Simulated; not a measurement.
# Ir2BaO6, r2SCAN: a self-consistent calculation at fixed positions

Program: an electronic-structure code (development build), plane waves with its own PAW datasets. The cell is a crystal's, with a point defect. It was generated, and needn't be a real material.

## Input

Lengths are in Å, energies in eV and positions fractional. Keys for the starting density, mixing and convergence are left out.

```yaml
crystal:
  lattice:
    - [8.355341, 0.030847, 0.217223]
    - [0.015423, 4.079622, 0.012247]
    - [0.108611, 0.012247, 4.224707]
  atoms:
    - { symbol: Ir, position: [0.00467, 0.00162, 0.987506] }
    - { symbol: Ir, position: [0.496045, 0.003106, 0.002744] }
    - { symbol: Ba, position: [0.749718, 0.498856, 0.517109] }
    - { symbol: O, position: [0.245875, 0.986186, 0.015325] }
    - { symbol: O, position: [0.74695, 0.986605, 0.9999] }
    - { symbol: O, position: [0.99259, 0.490295, 0.005676] }
    - { symbol: O, position: [0.503344, 0.493654, 0.9977] }
    - { symbol: O, position: [0.000174, 0.010093, 0.505274] }
    - { symbol: O, position: [0.502966, 0.990606, 0.505381] }
kpoints:
  mp_grid: { grid: [2, 5, 4], shift: [0.5, 0.5, 0.5] }
magnetization:
  spin_polarized: false
scf:
  occupations: { method: fermi_dirac, width: 0.0605 }
  lower_state_search: "off"
hamiltonian:
  pseudopotentials: { kind: paw }
  xc: r2scan
basis:
  ecutwfc: 500
```

## Result

- Free energy: -33265.5209 eV per cell, -3696.1690 eV per atom (its zero depends on the PAW datasets)
- Energy extrapolated to zero smearing: -33265.4512 eV per cell
- Valence electrons: 80
- k-points at the start of the run: 20
- Spin: not polarised

Electrons near each atom are the smooth valence density's integral over a sphere (radii in Å: Ir 1.40, Ba 1.40, O 0.95). The spheres may overlap, only waves up to 11 Å⁻¹ are summed, and the values aren't ionic charges.

| Atom | Electrons |
|---|---|
| Ir 1 | 15.79 |
| Ir 2 | 15.76 |
| Ba 3 | 7.35 |
| O 4 | 5.50 |
| O 5 | 5.63 |
| O 6 | 5.61 |
| O 7 | 5.61 |
| O 8 | 5.56 |
| O 9 | 5.56 |

Long-wave Fourier components of the smooth valence density, as its integral over the cell times exp(-iG·r), in electrons:

| h k l | d, Å | Re | Im |
|---|---|---|---|
| 1 0 0 | 8.347 | 0.01 | 7.98 |
| 0 0 1 | 4.220 | 29.5 | 1.10 |
| 2 0 0 | 4.173 | 29.4 | -0.55 |
| 0 1 0 | 4.080 | 29.2 | -0.06 |
| 1 0 1 | 3.847 | -0.99 | -4.30 |
| 1 0 -1 | 3.690 | 0.96 | -5.69 |
| 1 1 0 | 3.676 | 0.08 | -6.01 |
| 1 -1 0 | 3.655 | 0.00 | -4.76 |
| 2 0 1 | 3.047 | 14.1 | 0.80 |
| 0 1 1 | 2.942 | 13.4 | 0.28 |
| 2 1 0 | 2.928 | 13.5 | -2.36 |
| 0 1 -1 | 2.925 | 13.2 | -0.18 |
| 2 -1 0 | 2.907 | 13.2 | 0.61 |
| 2 0 -1 | 2.894 | 13.0 | -0.94 |

This state isn't known to be the ground state.
